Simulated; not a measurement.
# Au4Cs2O6, r2SCAN: a self-consistent calculation at fixed positions

Program: an electronic-structure code (development build), plane waves with its own PAW datasets. The cell is a known structure type with other elements put in, then strained and with its atoms displaced. It was generated, and needn't be a real material.

## Input

Lengths are in Å, energies in eV and positions fractional. Keys for the starting density, mixing and convergence are left out.

```yaml
crystal:
  lattice:
    - [3.281722, 5.569264, 0.004684]
    - [-3.121657, 5.476851, -0.00888]
    - [-3.161032, 1.792312, 6.442849]
  atoms:
    - { symbol: Au, position: [0.981657, 0.514585, 0.992377] }
    - { symbol: Au, position: [0.482512, 0.021738, 0.98831] }
    - { symbol: Au, position: [0.481176, 0.514499, 0.988322] }
    - { symbol: Au, position: [0.997717, 0.9994, 0.991388] }
    - { symbol: Cs, position: [0.182589, 0.641722, 0.520004] }
    - { symbol: Cs, position: [0.827638, 0.334978, 0.484183] }
    - { symbol: O, position: [0.124531, 0.751792, 0.853332] }
    - { symbol: O, position: [0.11637, 0.272063, 0.862819] }
    - { symbol: O, position: [0.584599, 0.285371, 0.833297] }
    - { symbol: O, position: [0.861862, 0.270205, 0.142681] }
    - { symbol: O, position: [0.386848, 0.722429, 0.143258] }
    - { symbol: O, position: [0.890439, 0.718039, 0.146132] }
kpoints:
  mp_grid: { grid: [4, 4, 3], shift: [0.0, 0.5, 0.0] }
magnetization:
  spin_polarized: false
scf:
  occupations: { method: gaussian, width: 0.0523 }
  lower_state_search: "off"
hamiltonian:
  pseudopotentials: { kind: paw }
  xc: r2scan
basis:
  ecutwfc: 500
```

## Result

- Free energy: -67425.2110 eV per cell, -5618.7676 eV per atom (its zero depends on the PAW datasets)
- Energy extrapolated to zero smearing: -67425.2094 eV per cell
- Valence electrons: 130
- k-points at the start of the run: 24
- Spin: not polarised

Electrons near each atom are the smooth valence density's integral over a sphere (radii in Å: Au 1.40, Cs 1.40, O 0.95). The spheres may overlap, only waves up to 11 Å⁻¹ are summed, and the values aren't ionic charges.

| Atom | Electrons |
|---|---|
| Au 1 | 18.34 |
| Au 2 | 18.09 |
| Au 3 | 18.23 |
| Au 4 | 18.15 |
| Cs 5 | 6.76 |
| Cs 6 | 6.75 |
| O 7 | 5.75 |
| O 8 | 5.74 |
| O 9 | 5.69 |
| O 10 | 5.66 |
| O 11 | 5.69 |
| O 12 | 5.69 |

Long-wave Fourier components of the smooth valence density, as its integral over the cell times exp(-iG·r), in electrons:

| h k l | d, Å | Re | Im |
|---|---|---|---|
| 0 0 1 | 6.450 | 74.3 | 4.70 |
| 1 0 0 | 5.392 | 12.5 | -2.37 |
| 1 1 0 | 5.311 | 13.3 | 1.27 |
| 0 1 1 | 5.258 | 11.9 | 2.15 |
| 1 0 -1 | 4.846 | -8.04 | -0.72 |
| 1 1 1 | 4.794 | -9.75 | 0.44 |
| 0 1 0 | 4.770 | -11.0 | 0.34 |
| 1 0 1 | 3.669 | 7.66 | -3.23 |
| 1 1 -1 | 3.640 | 6.49 | -0.46 |
| 0 1 2 | 3.616 | 6.96 | 2.01 |
| 2 1 0 | 3.232 | -1.78 | -3.15 |
| 0 0 2 | 3.225 | 47.5 | 5.47 |
| 1 -1 -1 | 3.201 | -1.86 | -5.01 |
| 1 0 -2 | 3.180 | -3.38 | -0.99 |

This state isn't known to be the ground state.
